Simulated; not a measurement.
# LuRe2, PBE: a self-consistent calculation at fixed positions

Program: an electronic-structure code (development build), plane waves with its own PAW datasets. The cell is a known structure type with other elements put in, at an estimated volume. It was generated, and needn't be a real material.

## Input

Lengths are in Å, energies in eV and positions fractional. Keys for the starting density, mixing and convergence are left out.

```yaml
crystal:
  lattice:
    - [0.0, 3.146488, 0.0]
    - [3.146488, 0.0, 0.0]
    - [1.573244, 1.573244, -5.569457]
  atoms:
    - { symbol: Lu, position: [0.0, 0.0, 0.0] }
    - { symbol: Re, position: [0.333, 0.333, 0.334] }
    - { symbol: Re, position: [0.667, 0.667, 0.666] }
kpoints:
  mp_grid: { grid: [6, 6, 3], shift: [0.0, 0.0, 0.0] }
magnetization:
  spin_polarized: false
scf:
  occupations: { method: fermi_dirac }
  lower_state_search: "off"
hamiltonian:
  pseudopotentials: { kind: paw }
  xc: pbe
basis:
  ecutwfc: 420
```

## Result

- Free energy: -36467.4507 eV per cell, -12155.8169 eV per atom (its zero depends on the PAW datasets)
- Energy extrapolated to zero smearing: -36467.4220 eV per cell
- Valence electrons: 55
- k-points at the start of the run: 34
- Spin: not polarised

Electrons near each atom are the smooth valence density's integral over a sphere (radii in Å: Lu 1.40, Re 1.40). The spheres may overlap, only waves up to 11 Å⁻¹ are summed, and the values aren't ionic charges.

| Atom | Electrons |
|---|---|
| Lu 1 | 23.30 |
| Re 2 | 13.47 |
| Re 3 | 13.47 |

Long-wave Fourier components of the smooth valence density, as the integral over the cell of the density times exp(-iG·r), in electrons:

| h k l | d, Å | Re | Im |
|---|---|---|---|
| 0 0 1 | 5.569 | 9.50 | 0.00 |
| 0 1 0 | 3.028 | 9.09 | 0.00 |
| 0 1 1 | 3.028 | 9.09 | 0.00 |
| 1 0 0 | 3.028 | 9.09 | 0.00 |
| 1 0 1 | 3.028 | 9.09 | 0.00 |
| 0 0 2 | 2.785 | 9.02 | 0.00 |
| 0 1 2 | 2.401 | 27.0 | 0.00 |
| 0 1 -1 | 2.401 | 27.0 | 0.00 |
| 1 0 2 | 2.401 | 27.0 | 0.00 |
| 1 0 -1 | 2.401 | 27.0 | 0.00 |
| 1 1 1 | 2.225 | 24.7 | 0.00 |
| 1 -1 0 | 2.225 | 24.7 | 0.00 |
| 1 1 0 | 2.066 | 8.13 | 0.00 |
| 1 1 2 | 2.066 | 8.13 | 0.00 |

This state isn't known to be the ground state.
